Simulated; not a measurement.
# NaBa2AuO6, PBE: a self-consistent calculation at fixed positions

Program: an electronic-structure code (development build), plane waves with its own PAW datasets. The cell is a crystal's, with a point defect. It was generated, and needn't be a real material.

## Input

Lengths are in Å, energies in eV and positions fractional. Keys for the starting density, mixing and convergence are left out.

```yaml
crystal:
  lattice:
    - [0.01987, 4.223104, 4.237921]
    - [4.095802, 0.044908, 4.212883]
    - [4.152896, 4.255161, -0.012186]
  atoms:
    - { symbol: Na, position: [0.49041, 0.472412, 0.516687] }
    - { symbol: Ba, position: [0.303705, 0.243831, 0.228938] }
    - { symbol: Ba, position: [0.74095, 0.723327, 0.762424] }
    - { symbol: Au, position: [0.998999, 0.013827, 0.990629] }
    - { symbol: O, position: [0.758818, 0.225835, 0.252694] }
    - { symbol: O, position: [0.245555, 0.776722, 0.208476] }
    - { symbol: O, position: [0.228867, 0.76235, 0.781507] }
    - { symbol: O, position: [0.770352, 0.251083, 0.764663] }
    - { symbol: O, position: [0.235067, 0.237477, 0.753621] }
    - { symbol: O, position: [0.796756, 0.77355, 0.228783] }
kpoints:
  mp_grid: { grid: [4, 4, 4], shift: [0.0, 0.5, 0.5] }
magnetization:
  spin_polarized: false
scf:
  occupations: { method: fermi_dirac }
  lower_state_search: "off"
hamiltonian:
  pseudopotentials: { kind: paw }
  xc: pbe
basis:
  ecutwfc: 420
```

## Result

- Free energy: -29936.9596 eV per cell, -2993.6960 eV per atom (its zero depends on the PAW datasets)
- Energy extrapolated to zero smearing: -29936.7681 eV per cell
- Valence electrons: 84
- k-points at the start of the run: 32
- Spin: not polarised

Electrons near each atom are the smooth valence density's integral over a sphere (radii in Å: Na 1.40, Ba 1.40, Au 1.40, O 0.95). The spheres may overlap, only waves up to 11 Å⁻¹ are summed, and the values aren't ionic charges.

| Atom | Electrons |
|---|---|
| Na 1 | 8.72 |
| Ba 2 | 7.36 |
| Ba 3 | 7.36 |
| Au 4 | 19.04 |
| O 5 | 5.60 |
| O 6 | 5.59 |
| O 7 | 5.62 |
| O 8 | 5.64 |
| O 9 | 5.62 |
| O 10 | 5.63 |

Long-wave Fourier components of the smooth valence density, as its integral over the cell times exp(-iG·r), in electrons:

| h k l | d, Å | Re | Im |
|---|---|---|---|
| 0 0 1 | 4.874 | 12.5 | 1.85 |
| 1 1 1 | 4.854 | 15.0 | -1.72 |
| 1 0 0 | 4.823 | 8.90 | -0.25 |
| 0 1 0 | 4.785 | 9.92 | -2.83 |
| 1 1 0 | 4.231 | 21.8 | 1.69 |
| 1 0 1 | 4.216 | 21.5 | 0.30 |
| 0 1 1 | 4.114 | 21.4 | -0.39 |
| 2 1 1 | 2.991 | 16.4 | 2.56 |
| 0 1 -1 | 2.982 | 15.8 | 4.26 |
| 1 1 2 | 2.972 | 16.4 | 1.44 |
| 1 0 -1 | 2.963 | 15.7 | -1.70 |
| 1 2 1 | 2.936 | 15.6 | 1.02 |
| 1 -1 0 | 2.917 | 15.2 | -2.17 |
| 1 1 -1 | 2.553 | 1.06 | -2.97 |

This state isn't known to be the ground state.
